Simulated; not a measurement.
# O6Si2Co2, r2SCAN: a self-consistent calculation at fixed positions

Program: an electronic-structure code (development build), plane waves with its own PAW datasets. The cell is a known structure type with other elements put in, at an estimated volume. It was generated, and needn't be a real material.

## Input

Lengths are in Å, energies in eV and positions fractional. Keys for the starting density, mixing and convergence are left out.

```yaml
crystal:
  lattice:
    - [2.40097495, 0.0, 0.0]
    - [1.20048747, -3.92669653, 0.0]
    - [0.0, 0.0, -5.95660402]
  atoms:
    - { symbol: O, position: [0.073, 0.854, 0.75] }
    - { symbol: O, position: [0.927, 0.146, 0.25] }
    - { symbol: Si, position: [0.0, 0.0, 0.0] }
    - { symbol: Si, position: [0.0, 0.0, 0.5] }
    - { symbol: O, position: [0.363, 0.274, 0.559] }
    - { symbol: O, position: [0.637, 0.726, 0.059] }
    - { symbol: O, position: [0.637, 0.726, 0.441] }
    - { symbol: O, position: [0.363, 0.274, 0.941] }
    - { symbol: Co, position: [0.253, 0.494, 0.25] }
    - { symbol: Co, position: [0.747, 0.506, 0.75] }
kpoints:
  mp_grid: { grid: [8, 5, 3], shift: [0.0, 0.0, 0.0] }
magnetization:
  spin_polarized: false
scf:
  occupations: { method: fermi_dirac }
  lower_state_search: "off"
hamiltonian:
  pseudopotentials: { kind: paw }
  xc: r2scan
basis:
  ecutwfc: 500
```

## Result

- Free energy: -14940.0973 eV per cell, -1494.0097 eV per atom (its zero depends on the PAW datasets)
- Energy extrapolated to zero smearing: -14939.9397 eV per cell
- Valence electrons: 78
- k-points at the start of the run: 42
- Spin: not polarised

Electrons near each atom are the smooth valence density's integral over a sphere (radii in Å: O 0.95, Si 1.40, Co 1.39). The spheres may overlap, only waves up to 11 Å⁻¹ are summed, and the values aren't ionic charges.

| Atom | Electrons |
|---|---|
| O 1 | 6.34 |
| O 2 | 6.34 |
| Si 3 | 10.24 |
| Si 4 | 10.24 |
| O 5 | 6.29 |
| O 6 | 6.29 |
| O 7 | 6.29 |
| O 8 | 6.29 |
| Co 9 | 19.26 |
| Co 10 | 19.26 |

Long-wave Fourier components of the smooth valence density, as the integral over the cell of the density times exp(-iG·r), in electrons:

| h k l | d, Å | Re | Im |
|---|---|---|---|
| 0 1 0 | 3.927 | -21.4 | 0.00 |
| 0 1 1 | 3.278 | -1.71 | 0.00 |
| 0 1 -1 | 3.278 | 1.71 | 0.00 |
| 0 0 2 | 2.978 | -18.8 | 0.00 |
| 0 1 2 | 2.373 | 16.6 | 0.00 |
| 0 1 -2 | 2.373 | 16.6 | 0.00 |
| 1 0 0 | 2.296 | -2.74 | 0.00 |
| 1 1 0 | 2.296 | -2.74 | 0.00 |
| 1 0 1 | 2.142 | -13.8 | 0.00 |
| 1 0 -1 | 2.142 | 13.8 | 0.00 |
| 1 1 1 | 2.142 | 13.8 | 0.00 |
| 1 1 -1 | 2.142 | -13.8 | 0.00 |
| 0 2 0 | 1.963 | 6.02 | 0.00 |
| 0 2 1 | 1.865 | -5.31 | 0.00 |

This state isn't known to be the ground state. Spin polarisation was switched off, and a magnetic state may lie much lower.
